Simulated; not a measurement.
# S4Rb4Mn2, PBE: a self-consistent calculation at fixed positions

Program: an electronic-structure code (development build), plane waves with its own PAW datasets. The cell is strained, with displaced atoms. It was generated, and needn't be a real material.

## Input

Lengths are in Å, energies in eV and positions fractional. Keys for the starting density, mixing and convergence are left out.

```yaml
crystal:
  lattice:
    - [-0.025507, 0.037573, 6.372]
    - [7.286666, -0.003125, -0.028845]
    - [3.653203, 6.688894, -3.161208]
  atoms:
    - { symbol: S, position: [0.869858, 0.292283, 0.774693] }
    - { symbol: S, position: [0.082941, 0.714094, 0.217198] }
    - { symbol: S, position: [0.610778, 0.094429, 0.201901] }
    - { symbol: S, position: [0.402094, 0.914973, 0.787334] }
    - { symbol: Rb, position: [0.142121, 0.198746, 0.29192] }
    - { symbol: Rb, position: [0.87433, 0.789413, 0.715769] }
    - { symbol: Rb, position: [0.360373, 0.503858, 0.733974] }
    - { symbol: Rb, position: [0.651447, 0.55215, 0.274756] }
    - { symbol: Mn, position: [0.241654, 0.006588, 0.002428] }
    - { symbol: Mn, position: [0.759702, 0.993849, 0.006202] }
kpoints:
  mp_grid: { grid: [3, 3, 3], shift: [0.0, 0.5, 0.5] }
magnetization:
  spin_polarized: false
scf:
  occupations: { method: fermi_dirac }
  lower_state_search: "off"
hamiltonian:
  pseudopotentials: { kind: paw }
  xc: pbe
basis:
  ecutwfc: 420
```

## Result

- Free energy: -24479.8519 eV per cell, -2447.9852 eV per atom (its zero depends on the PAW datasets)
- Energy extrapolated to zero smearing: -24479.6103 eV per cell
- Valence electrons: 90
- k-points at the start of the run: 14
- Spin: not polarised

Electrons near each atom are the smooth valence density's integral over a sphere (radii in Å: S 1.32, Rb 1.40, Mn 1.40). The spheres may overlap, only waves up to 11 Å⁻¹ are summed, and the values aren't ionic charges.

| Atom | Electrons |
|---|---|
| S 1 | 5.22 |
| S 2 | 5.26 |
| S 3 | 5.22 |
| S 4 | 5.22 |
| Rb 5 | 7.46 |
| Rb 6 | 7.46 |
| Rb 7 | 7.47 |
| Rb 8 | 7.48 |
| Mn 9 | 14.02 |
| Mn 10 | 14.21 |

Long-wave Fourier components of the smooth valence density, as its integral over the cell times exp(-iG·r), in electrons:

| h k l | d, Å | Re | Im |
|---|---|---|---|
| 0 0 1 | 6.709 | 26.8 | -0.44 |
| 0 1 0 | 6.405 | 23.5 | 2.40 |
| 0 1 1 | 6.401 | 23.1 | -1.72 |
| 1 0 0 | 5.782 | 2.10 | 1.30 |
| 1 0 -1 | 5.730 | -1.29 | 1.41 |
| 1 -1 -1 | 4.815 | 2.52 | 2.58 |
| 1 1 0 | 4.778 | 0.32 | -0.57 |
| 1 -1 0 | 3.929 | 6.41 | -0.73 |
| 1 1 1 | 3.907 | -3.31 | 3.58 |
| 1 -1 -2 | 3.895 | -0.84 | -1.12 |
| 1 1 -1 | 3.877 | 5.38 | -1.41 |
| 0 1 -1 | 3.813 | 30.3 | 1.26 |
| 0 1 2 | 3.810 | 31.7 | -3.79 |
| 1 0 1 | 3.681 | 0.84 | -0.54 |

This state isn't known to be the ground state.
